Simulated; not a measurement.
# Ru2Si2Gd2, r2SCAN +U: a self-consistent calculation at fixed positions

Program: an electronic-structure code (development build), plane waves with its own PAW datasets. The cell is a slab in vacuum. It was generated, and needn't be a real material.

## Input

Lengths are in Å, energies in eV and positions fractional. Keys for the starting density, mixing and convergence are left out.

```yaml
crystal:
  lattice:
    - [4.286102, 0.0, 0.0]
    - [-0.003257, 4.240239, 0.0]
    - [0.0, 0.0, 22.67943201]
  atoms:
    - { symbol: Ru, position: [0.6869, 0.250178, 0.57908743], spin: 2.0 }
    - { symbol: Ru, position: [0.238263, 0.680708, 0.59239303], spin: 2.0 }
    - { symbol: Si, position: [0.27833, 0.261058, 0.62521107] }
    - { symbol: Si, position: [0.821503, 0.744328, 0.52312404] }
    - { symbol: Gd, position: [0.227613, 0.162881, 0.47814539], spin: 7.0 }
    - { symbol: Gd, position: [0.745673, 0.834392, 0.37478893], spin: 7.0 }
kpoints:
  mp_grid: { grid: [4, 4, 1], shift: [0.0, 0.0, 0.0] }
magnetization:
  spin_polarized: true
scf:
  occupations: { method: fermi_dirac }
hamiltonian:
  pseudopotentials: { kind: paw }
  xc: r2scan
  hubbard:
    projectors: all-electron-ortho-atomic
    sites:
      - { species: Gd, l: f, u_eff: 7.33 }
      - { species: Ru, l: d, u_eff: 1.79 }
efield:
  axis: 3
  dipole_correction: true
  amplitude: -0.151
basis:
  ecutwfc: 500
```

## Result

- Free energy: -31745.5491 eV per cell, -5290.9249 eV per atom (its zero depends on the PAW datasets)
- Energy extrapolated to zero smearing: -31745.4669 eV per cell
- Valence electrons: 76
- k-points at the start of the run: 10
- Spin: collinear
- Total spin moment of the cell: about 15.4 μB

Electrons near each atom are the smooth valence density's integral over a sphere (radii in Å: Ru 1.40, Si 1.40, Gd 1.40). The spheres may overlap, only waves up to 11 Å⁻¹ are summed, and the values aren't ionic charges. The spin moments are the program's own, from other spheres that don't overlap.

| Atom | Electrons | Spin moment, μB |
|---|---|---|
| Ru 1 | 15.46 | -0.21 |
| Ru 2 | 15.51 | -0.55 |
| Si 3 | 4.87 | 0.01 |
| Si 4 | 3.50 | 0.00 |
| Gd 5 | 15.67 | 7.21 |
| Gd 6 | 15.57 | 7.79 |

Long-wave Fourier components of the smooth valence density, as the integral over the cell of the density times exp(-iG·r), in electrons:

| h k l | d, Å | Re | Im |
|---|---|---|---|
| 0 0 1 | 22.679 | -64.0 | 4.65 |
| 0 0 2 | 11.340 | 34.5 | -10.0 |
| 0 0 3 | 7.560 | -2.76 | 15.0 |
| 0 0 4 | 5.670 | -17.6 | -16.4 |
| 0 0 5 | 4.536 | 21.4 | 11.8 |
| 1 0 0 | 4.286 | -1.83 | -1.03 |
| 0 1 0 | 4.240 | 7.95 | -1.14 |
| 1 0 1 | 4.212 | 10.9 | 1.51 |
| 1 0 -1 | 4.212 | -8.51 | 5.40 |
| 0 1 1 | 4.168 | 0.33 | -4.47 |
| 0 1 -1 | 4.168 | -14.0 | 12.5 |
| 1 0 2 | 4.009 | -11.8 | -5.70 |
| 1 0 -2 | 4.009 | 12.6 | -12.5 |
| 0 1 2 | 3.972 | -4.98 | 2.24 |

This state isn't known to be the ground state.
